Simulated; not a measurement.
# Na2Cl8Mn2, r2SCAN: a self-consistent calculation at fixed positions

Program: an electronic-structure code (development build), plane waves with its own PAW datasets. The cell is a crystal's, with a point defect. It was generated, and needn't be a real material.

## Input

Lengths are in Å, energies in eV and positions fractional. Keys for the starting density, mixing and convergence are left out.

```yaml
crystal:
  lattice:
    - [7.595898, -0.024324, -0.005435]
    - [-3.819014, 6.523804, 0.029965]
    - [-3.809731, 2.210265, 6.643017]
  atoms:
    - { symbol: Na, position: [0.149258, 0.834649, 0.473555] }
    - { symbol: Na, position: [0.840021, 0.164061, 0.536561] }
    - { symbol: Cl, position: [0.919926, 0.108455, 0.215373] }
    - { symbol: Cl, position: [0.896482, 0.591433, 0.208551] }
    - { symbol: Cl, position: [0.402051, 0.090346, 0.219309] }
    - { symbol: Cl, position: [0.103319, 0.913353, 0.788906] }
    - { symbol: Cl, position: [0.597467, 0.903505, 0.783128] }
    - { symbol: Cl, position: [0.086332, 0.396567, 0.785442] }
    - { symbol: Mn, position: [0.497222, 0.003994, 0.99453] }
    - { symbol: Mn, position: [0.995811, 0.485287, 0.003967] }
    - { symbol: Cl, position: [0.409445, 0.589458, 0.221778] }
    - { symbol: Cl, position: [0.590252, 0.407341, 0.779184] }
kpoints:
  mp_grid: { grid: [3, 3, 3], shift: [0.5, 0.5, 0.0] }
magnetization:
  spin_polarized: false
scf:
  occupations: { method: gaussian, width: 0.0111 }
  lower_state_search: "off"
hamiltonian:
  pseudopotentials: { kind: paw }
  xc: r2scan
basis:
  ecutwfc: 500
```

## Result

- Free energy: -19462.6308 eV per cell, -1621.8859 eV per atom (its zero depends on the PAW datasets)
- Energy extrapolated to zero smearing: -19462.6308 eV per cell
- Valence electrons: 104
- k-points at the start of the run: 14
- Spin: not polarised

Electrons near each atom are the smooth valence density's integral over a sphere (radii in Å: Na 1.40, Cl 1.28, Mn 1.40). The spheres may overlap, only waves up to 11 Å⁻¹ are summed, and the values aren't ionic charges.

| Atom | Electrons |
|---|---|
| Na 1 | 8.18 |
| Na 2 | 8.22 |
| Cl 3 | 6.18 |
| Cl 4 | 6.12 |
| Cl 5 | 6.12 |
| Cl 6 | 6.16 |
| Cl 7 | 6.12 |
| Cl 8 | 6.14 |
| Mn 9 | 13.67 |
| Mn 10 | 13.72 |
| Cl 11 | 6.08 |
| Cl 12 | 6.09 |

Long-wave Fourier components of the smooth valence density, as its integral over the cell times exp(-iG·r), in electrons:

| h k l | d, Å | Re | Im |
|---|---|---|---|
| 0 0 1 | 6.631 | 21.5 | 0.62 |
| 1 -1 -1 | 6.257 | -16.4 | 0.86 |
| 1 0 0 | 6.221 | 9.03 | 0.18 |
| 0 1 0 | 6.173 | 8.10 | -2.49 |
| 1 -1 0 | 5.474 | -31.8 | 0.06 |
| 0 1 1 | 5.469 | -5.20 | 0.01 |
| 1 0 -1 | 5.459 | -5.00 | 0.62 |
| 1 -1 -2 | 3.978 | -33.8 | -0.81 |
| 1 0 1 | 3.965 | -9.90 | -0.62 |
| 0 1 -1 | 3.937 | -9.52 | -2.86 |
| 2 -1 -1 | 3.798 | 14.3 | 2.95 |
| 1 -2 -1 | 3.779 | 14.1 | -1.86 |
| 1 1 0 | 3.759 | -8.28 | -2.96 |
| 0 1 2 | 3.408 | 1.87 | 1.27 |

This state isn't known to be the ground state.
